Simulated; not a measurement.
# Rh4Fe4, PBE: a self-consistent calculation at fixed positions

Program: an electronic-structure code (development build), plane waves with its own PAW datasets. The cell is strained, with displaced atoms. It was generated, and needn't be a real material.

## Input

Lengths are in Å, energies in eV and positions fractional. Keys for the starting density, mixing and convergence are left out.

```yaml
crystal:
  lattice:
    - [6.039292, -0.005268, 0.012889]
    - [-0.005268, 5.997672, 0.013891]
    - [0.006444, 0.006945, 3.019021]
  atoms:
    - { symbol: Rh, position: [0.260934, 0.241659, 0.532762] }
    - { symbol: Rh, position: [0.229738, 0.717925, 0.455383] }
    - { symbol: Rh, position: [0.75379, 0.271427, 0.500355] }
    - { symbol: Rh, position: [0.758216, 0.74472, 0.506398] }
    - { symbol: Fe, position: [0.972866, 0.970332, 0.000529] }
    - { symbol: Fe, position: [0.004273, 0.476427, 0.955014] }
    - { symbol: Fe, position: [0.483583, 0.009976, 0.973202] }
    - { symbol: Fe, position: [0.485001, 0.526067, 0.023938] }
kpoints:
  mp_grid: { grid: [3, 3, 6], shift: [0.5, 0.0, 0.5] }
magnetization:
  spin_polarized: false
scf:
  occupations: { method: fermi_dirac }
  lower_state_search: "off"
hamiltonian:
  pseudopotentials: { kind: paw }
  xc: pbe
basis:
  ecutwfc: 420
```

## Result

- Free energy: -43529.2315 eV per cell, -5441.1539 eV per atom (its zero depends on the PAW datasets)
- Energy extrapolated to zero smearing: -43528.7911 eV per cell
- Valence electrons: 132
- k-points at the start of the run: 27
- Spin: not polarised

Electrons near each atom are the smooth valence density's integral over a sphere (radii in Å: Rh 1.40, Fe 1.40). The spheres may overlap, only waves up to 11 Å⁻¹ are summed, and the values aren't ionic charges.

| Atom | Electrons |
|---|---|
| Rh 1 | 16.31 |
| Rh 2 | 16.39 |
| Rh 3 | 16.26 |
| Rh 4 | 16.35 |
| Fe 5 | 15.75 |
| Fe 6 | 15.98 |
| Fe 7 | 15.66 |
| Fe 8 | 15.85 |

Long-wave Fourier components of the smooth valence density, as the integral over the cell of the density times exp(-iG·r), in electrons:

| h k l | d, Å | Re | Im |
|---|---|---|---|
| 1 0 0 | 6.039 | 1.93 | -0.66 |
| 0 1 0 | 5.998 | -4.65 | 1.85 |
| 1 -1 0 | 4.259 | -0.09 | 0.09 |
| 1 1 0 | 4.252 | -1.64 | 4.25 |
| 2 0 0 | 3.020 | 2.33 | 8.16 |
| 0 0 1 | 3.019 | 2.85 | 3.07 |
| 0 2 0 | 2.999 | 2.33 | -0.78 |
| 1 0 1 | 2.705 | -2.45 | 1.10 |
| 0 1 1 | 2.702 | 8.51 | 2.83 |
| 2 -1 0 | 2.699 | 0.16 | 3.05 |
| 1 0 -1 | 2.696 | -0.49 | -3.51 |
| 2 1 0 | 2.695 | 4.64 | 6.46 |
| 0 1 -1 | 2.692 | -1.65 | 0.80 |
| 1 -2 0 | 2.688 | 5.99 | -12.5 |

This state isn't known to be the ground state. Spin polarisation was switched off, and a magnetic state may lie much lower.
